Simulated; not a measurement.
# Cl2Cu4Zn6, PBE: a self-consistent calculation at fixed positions

Program: an electronic-structure code (development build), plane waves with its own PAW datasets. The cell is a known structure type with other elements put in, at an estimated volume. It was generated, and needn't be a real material.

## Input

Lengths are in Å, energies in eV and positions fractional. Keys for the starting density, mixing and convergence are left out.

```yaml
crystal:
  lattice:
    - [4.547072, 0.0, 0.0]
    - [0.0, 10.628781, 0.0]
    - [0.0, 0.0, 3.62629]
  atoms:
    - { symbol: Cl, position: [0.25, 0.25, 0.369] }
    - { symbol: Cl, position: [0.75, 0.75, 0.631] }
    - { symbol: Cu, position: [0.75, 0.086, 0.82] }
    - { symbol: Cu, position: [0.75, 0.414, 0.82] }
    - { symbol: Cu, position: [0.25, 0.914, 0.18] }
    - { symbol: Cu, position: [0.25, 0.586, 0.18] }
    - { symbol: Zn, position: [0.75, 0.25, 0.453] }
    - { symbol: Zn, position: [0.25, 0.75, 0.547] }
    - { symbol: Zn, position: [0.25, 0.094, 0.869] }
    - { symbol: Zn, position: [0.25, 0.406, 0.869] }
    - { symbol: Zn, position: [0.75, 0.906, 0.131] }
    - { symbol: Zn, position: [0.75, 0.594, 0.131] }
kpoints:
  mp_grid: { grid: [4, 2, 5], shift: [0.0, 0.0, 0.5] }
magnetization:
  spin_polarized: false
scf:
  occupations: { method: fermi_dirac, width: 0.0696 }
  lower_state_search: "off"
hamiltonian:
  pseudopotentials: { kind: paw }
  xc: pbe
basis:
  ecutwfc: 420
```

## Result

- Free energy: -48566.6505 eV per cell, -4047.2209 eV per atom (its zero depends on the PAW datasets)
- Energy extrapolated to zero smearing: -48566.6183 eV per cell
- Valence electrons: 162
- k-points at the start of the run: 18
- Spin: not polarised

Electrons near each atom are the smooth valence density's integral over a sphere (radii in Å: Cl 1.28, Cu 1.40, Zn 1.40). The spheres may overlap, only waves up to 11 Å⁻¹ are summed, and the values aren't ionic charges.

| Atom | Electrons |
|---|---|
| Cl 1 | 6.46 |
| Cl 2 | 6.46 |
| Cu 3 | 18.89 |
| Cu 4 | 18.89 |
| Cu 5 | 18.89 |
| Cu 6 | 18.89 |
| Zn 7 | 11.74 |
| Zn 8 | 11.74 |
| Zn 9 | 11.57 |
| Zn 10 | 11.57 |
| Zn 11 | 11.57 |
| Zn 12 | 11.57 |

Long-wave Fourier components of the smooth valence density, as its integral over the cell times exp(-iG·r), in electrons:

| h k l | d, Å | Re | Im |
|---|---|---|---|
| 0 2 0 | 5.314 | 16.6 | 0.00 |
| 1 1 0 | 4.181 | 22.1 | 0.00 |
| 1 -1 0 | 4.181 | -22.1 | 0.00 |
| 0 0 1 | 3.626 | 28.4 | 0.00 |
| 0 1 1 | 3.432 | 32.3 | 0.00 |
| 0 1 -1 | 3.432 | -32.3 | 0.00 |
| 0 2 1 | 2.995 | 41.3 | 0.00 |
| 0 2 -1 | 2.995 | 41.3 | 0.00 |
| 1 0 1 | 2.835 | -27.5 | 0.00 |
| 1 0 -1 | 2.835 | 27.5 | 0.00 |
| 1 3 0 | 2.795 | 14.6 | 0.00 |
| 1 -3 0 | 2.795 | -14.6 | 0.00 |
| 1 1 1 | 2.739 | -11.0 | 0.00 |
| 1 1 -1 | 2.739 | -11.0 | 0.00 |

This state isn't known to be the ground state.
